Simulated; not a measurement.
# DyB4, PBE: a self-consistent calculation at fixed positions

Program: an electronic-structure code (development build), plane waves with its own PAW datasets. The cell is a crystal's, with a point defect. It was generated, and needn't be a real material.

## Input

Lengths are in Å, energies in eV and positions fractional. Keys for the starting density, mixing and convergence are left out.

```yaml
crystal:
  lattice:
    - [4.843562, 2.796316, 0.001827]
    - [-1.615151, 2.797407, -7.2e-05]
    - [0.001108, 0.000543, 3.773482]
  atoms:
    - { symbol: Dy, position: [0.978357, 0.977582, 0.961237] }
    - { symbol: B, position: [0.160439, 0.495339, 0.481128] }
    - { symbol: B, position: [0.671437, 0.022484, 0.471042] }
    - { symbol: B, position: [0.291835, 0.029669, 0.511343] }
    - { symbol: B, position: [0.837431, 0.481766, 0.428215] }
kpoints:
  mp_grid: { grid: [3, 6, 5], shift: [0.5, 0.5, 0.0] }
magnetization:
  spin_polarized: false
scf:
  occupations: { method: fermi_dirac }
  lower_state_search: "off"
hamiltonian:
  pseudopotentials: { kind: paw }
  xc: pbe
basis:
  ecutwfc: 420
```

## Result

- Free energy: -11223.5053 eV per cell, -2244.7011 eV per atom (its zero depends on the PAW datasets)
- Energy extrapolated to zero smearing: -11223.1828 eV per cell
- Valence electrons: 32
- k-points at the start of the run: 45
- Spin: not polarised

Electrons near each atom are the smooth valence density's integral over a sphere (radii in Å: Dy 1.40, B 1.15). The spheres may overlap, only waves up to 11 Å⁻¹ are summed, and the values aren't ionic charges.

| Atom | Electrons |
|---|---|
| Dy 1 | 18.18 |
| B 2 | 3.07 |
| B 3 | 2.65 |
| B 4 | 2.80 |
| B 5 | 3.01 |

Long-wave Fourier components of the smooth valence density, as its integral over the cell times exp(-iG·r), in electrons:

| h k l | d, Å | Re | Im |
|---|---|---|---|
| 1 0 0 | 5.593 | 17.7 | 2.12 |
| 0 0 1 | 3.773 | 6.96 | 2.28 |
| 0 1 0 | 3.230 | 12.9 | 1.09 |
| 1 0 1 | 3.129 | 12.3 | 4.74 |
| 1 0 -1 | 3.127 | 11.6 | -0.77 |
| 1 -1 0 | 2.797 | 9.94 | -0.19 |
| 1 1 0 | 2.797 | 9.53 | 3.21 |
| 2 0 0 | 2.796 | 8.89 | 2.88 |
| 0 1 -1 | 2.454 | 10.7 | -1.10 |
| 0 1 1 | 2.454 | 9.85 | 4.88 |
| 1 -1 1 | 2.248 | 10.7 | 2.67 |
| 2 0 1 | 2.247 | 10.4 | 5.41 |
| 1 1 1 | 2.247 | 9.69 | 5.11 |
| 1 1 -1 | 2.247 | 11.1 | 0.10 |

This state isn't known to be the ground state.
